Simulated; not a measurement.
# RhLiO2, HSE06: a self-consistent calculation at fixed positions

Program: an electronic-structure code (development build), plane waves with its own PAW datasets. The cell matches entry 1008161 of the Crystallography Open Database, at 0.992 times its volume per atom.

## Input

Lengths are in Å, energies in eV and positions fractional. Keys for the starting density, mixing and convergence are left out.

```yaml
crystal:
  lattice:
    - [3.01138, 0.0, 0.0]
    - [-1.50569, 2.607935, 0.0]
    - [-1.50569, 0.869312, 4.753064]
  atoms:
    - { symbol: Rh, position: [0.0, 0.0, 0.0], spin: 1.0 }
    - { symbol: Li, position: [0.5, 0.5, 0.5], spin: 0.0 }
    - { symbol: O, position: [0.25, 0.75, 0.75], spin: 0.0 }
    - { symbol: O, position: [0.75, 0.25, 0.25], spin: 0.0 }
kpoints:
  mp_grid: { grid: [4, 4, 2], shift: [0, 0, 0] }
magnetization:
  spin_polarized: true
scf:
  occupations: { method: fermi_dirac, width: 0.0662 }
hamiltonian:
  pseudopotentials: { kind: paw }
  xc: hse06
basis:
  ecutwfc: 420
```

## Result

The hybrid ran on the mesh above. Its free energy and density were then corrected to a 7×7×4 mesh, by adding the change that a PBE run showed between the two meshes.

- Free energy: -7744.1898 eV per cell, -1936.0474 eV per atom (its zero depends on the PAW datasets)
- Valence electrons: 32
- k-points at the start of the run: 14
- Spin: collinear, with every site's spin moment under 0.01 μB

Electrons near each atom are the smooth valence density's integral over a sphere (radii in Å: Rh 1.40, Li 1.40, O 0.95). The spheres may overlap, only waves up to 11 Å⁻¹ are summed, and the values aren't ionic charges.

| Atom | Electrons |
|---|---|
| Rh 1 | 16.43 |
| Li 2 | 3.35 |
| O 3 | 5.69 |
| O 4 | 5.69 |

Long-wave Fourier components of the smooth valence density, as its integral over the cell times exp(-iG·r), in electrons:

| h k l | d, Å | Re | Im |
|---|---|---|---|
| 0 0 1 | 4.753 | 11.4 | 0.00 |
| 0 1 0 | 2.565 | 7.48 | 0.00 |
| 1 0 0 | 2.565 | 7.48 | 0.00 |
| 1 -1 -1 | 2.565 | 7.48 | 0.00 |
| 1 0 -1 | 2.449 | 2.79 | 0.00 |
| 1 -1 0 | 2.449 | 2.79 | 0.00 |
| 0 1 1 | 2.449 | 2.79 | 0.00 |
| 0 0 2 | 2.377 | 2.76 | 0.00 |
| 0 1 -1 | 2.105 | 15.1 | 0.00 |
| 1 0 1 | 2.105 | 15.1 | 0.00 |
| 1 -1 -2 | 2.105 | 15.1 | 0.00 |
| 0 1 2 | 1.925 | 4.91 | 0.00 |
| 1 0 -2 | 1.925 | 4.91 | 0.00 |
| 1 -1 1 | 1.925 | 4.91 | 0.00 |

This state isn't known to be the ground state.
